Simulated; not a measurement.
# Bi4Eu2, r2SCAN: a self-consistent calculation at fixed positions

Program: an electronic-structure code (development build), plane waves with its own PAW datasets. The cell is a known structure type with other elements put in, then strained and with its atoms displaced. It was generated, and needn't be a real material.

## Input

Lengths are in Å, energies in eV and positions fractional. Keys for the starting density, mixing and convergence are left out.

```yaml
crystal:
  lattice:
    - [-0.03934, 4.693828, 4.761602]
    - [4.746012, -0.015801, 4.738062]
    - [4.75519, 4.679466, -0.024978]
  symmetry: { detect: false, time_reversal: true }
  atoms:
    - { symbol: Bi, position: [0.645711, 0.632169, 0.622454] }
    - { symbol: Bi, position: [0.142144, 0.638824, 0.629724] }
    - { symbol: Bi, position: [0.612683, 0.632507, 0.115153] }
    - { symbol: Bi, position: [0.626495, 0.106902, 0.638752] }
    - { symbol: Eu, position: [0.996473, 0.00546, 0.977688], spin: 7.0 }
    - { symbol: Eu, position: [0.249467, 0.251791, 0.24692], spin: 7.0 }
kpoints:
  mp_grid: { grid: [3, 4, 4], shift: [0.0, 0.5, 0.0] }
magnetization:
  spin_polarized: true
scf:
  occupations: { method: fermi_dirac }
  lower_state_search: "off"
hamiltonian:
  pseudopotentials: { kind: paw }
  xc: r2scan
basis:
  ecutwfc: 500
```

## Result

- Free energy: -67206.9036 eV per cell, -11201.1506 eV per atom (its zero depends on the PAW datasets)
- Energy extrapolated to zero smearing: -67206.8228 eV per cell
- Valence electrons: 94
- k-points at the start of the run: 24
- Spin: collinear
- Total spin moment of the cell: about 14.6 μB

Electrons near each atom are the smooth valence density's integral over a sphere (radii in Å: Bi 1.40, Eu 1.40). The spheres may overlap, only waves up to 11 Å⁻¹ are summed, and the values aren't ionic charges. The spin moments are the program's own, from other spheres that don't overlap.

| Atom | Electrons | Spin moment, μB |
|---|---|---|
| Bi 1 | 12.83 | -0.01 |
| Bi 2 | 12.82 | -0.01 |
| Bi 3 | 12.83 | -0.03 |
| Bi 4 | 12.84 | -0.02 |
| Eu 5 | 14.75 | 7.08 |
| Eu 6 | 14.75 | 7.10 |

Long-wave Fourier components of the smooth valence density, as its integral over the cell times exp(-iG·r), in electrons:

| h k l | d, Å | Re | Im |
|---|---|---|---|
| 1 0 0 | 5.505 | -3.65 | 3.23 |
| 0 0 1 | 5.483 | -1.81 | 6.66 |
| 0 1 0 | 5.469 | -0.99 | 5.34 |
| 1 1 1 | 5.445 | -3.10 | -1.80 |
| 0 1 1 | 4.770 | -2.18 | 1.40 |
| 1 1 0 | 4.762 | -0.60 | -0.14 |
| 1 0 1 | 4.694 | -2.53 | 1.73 |
| 1 0 -1 | 3.387 | 21.1 | -1.51 |
| 1 -1 0 | 3.357 | 21.0 | 2.37 |
| 1 2 1 | 3.353 | 20.9 | -0.66 |
| 0 1 -1 | 3.344 | 21.0 | -4.00 |
| 2 1 1 | 3.343 | 21.6 | 8.75 |
| 1 1 2 | 3.335 | 20.5 | 0.24 |
| 1 -1 -1 | 2.885 | 19.5 | 20.1 |

This state isn't known to be the ground state.
